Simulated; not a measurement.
# O, a composed functional: a self-consistent calculation at fixed positions

Program: an electronic-structure code (development build), plane waves with its own PAW datasets. The system is an isolated atom, molecule or cluster in a periodic box.

## Input

Lengths are in Å, energies in eV and positions fractional. Keys for the starting density, mixing and convergence are left out.

```yaml
crystal:
  lattice:
    - [8.759783, 0.0, 0.0]
    - [0.0, 11.947551, 0.0]
    - [0.0, 0.0, 9.980034]
  atoms:
    - { symbol: O, position: [0.134268, 0.073822, 0.655346] }
kpoints:
  mp_grid: { grid: [1, 1, 1], shift: [0.0, 0.0, 0.0] }
magnetization:
  spin_polarized: false
scf:
  occupations: { method: fermi_dirac }
  lower_state_search: "off"
hamiltonian:
  pseudopotentials: { kind: paw }
  xc:
    exchange: { pbe: { weight: 1.0, kappa: 1.087, mu: 0.2463 } }
    correlation: { pbe: { weight: 1.0, beta: 0.041 } }
basis:
  ecutwfc: 420
```

## Result

- Free energy: -565.3670 eV per cell, -565.3670 eV per atom (its zero depends on the PAW datasets)
- Energy extrapolated to zero smearing: -565.1761 eV per cell
- Valence electrons: 6
- k-points at the start of the run: 1
- Spin: not polarised

Electrons near each atom are the smooth valence density's integral over a sphere (radii in Å: O 0.95). The spheres may overlap, only waves up to 11 Å⁻¹ are summed, and the values aren't ionic charges.

| Atom | Electrons |
|---|---|
| O 1 | 5.00 |

Long-wave Fourier components of the smooth valence density, as its integral over the cell times exp(-iG·r), in electrons:

| h k l | d, Å | Re | Im |
|---|---|---|---|
| 0 1 0 | 11.948 | 5.23 | -2.62 |
| 0 0 1 | 9.980 | -3.24 | 4.79 |
| 1 0 0 | 8.760 | 3.81 | -4.28 |
| 0 1 1 | 7.659 | -0.74 | 5.60 |
| 0 1 -1 | 7.659 | -4.92 | -2.77 |
| 1 1 0 | 7.064 | 1.45 | -5.40 |
| 1 -1 0 | 7.064 | 5.19 | -2.07 |
| 1 0 1 | 6.583 | 1.36 | 5.36 |
| 1 0 -1 | 6.583 | -5.48 | -0.73 |
| 0 2 0 | 5.974 | 3.26 | -4.35 |
| 1 1 1 | 5.766 | 3.53 | 4.09 |
| 1 1 -1 | 5.766 | -5.11 | 1.76 |
| 1 -1 1 | 5.766 | -1.15 | 5.28 |
| 1 -1 -1 | 5.766 | -4.47 | -3.03 |

This state isn't known to be the ground state.
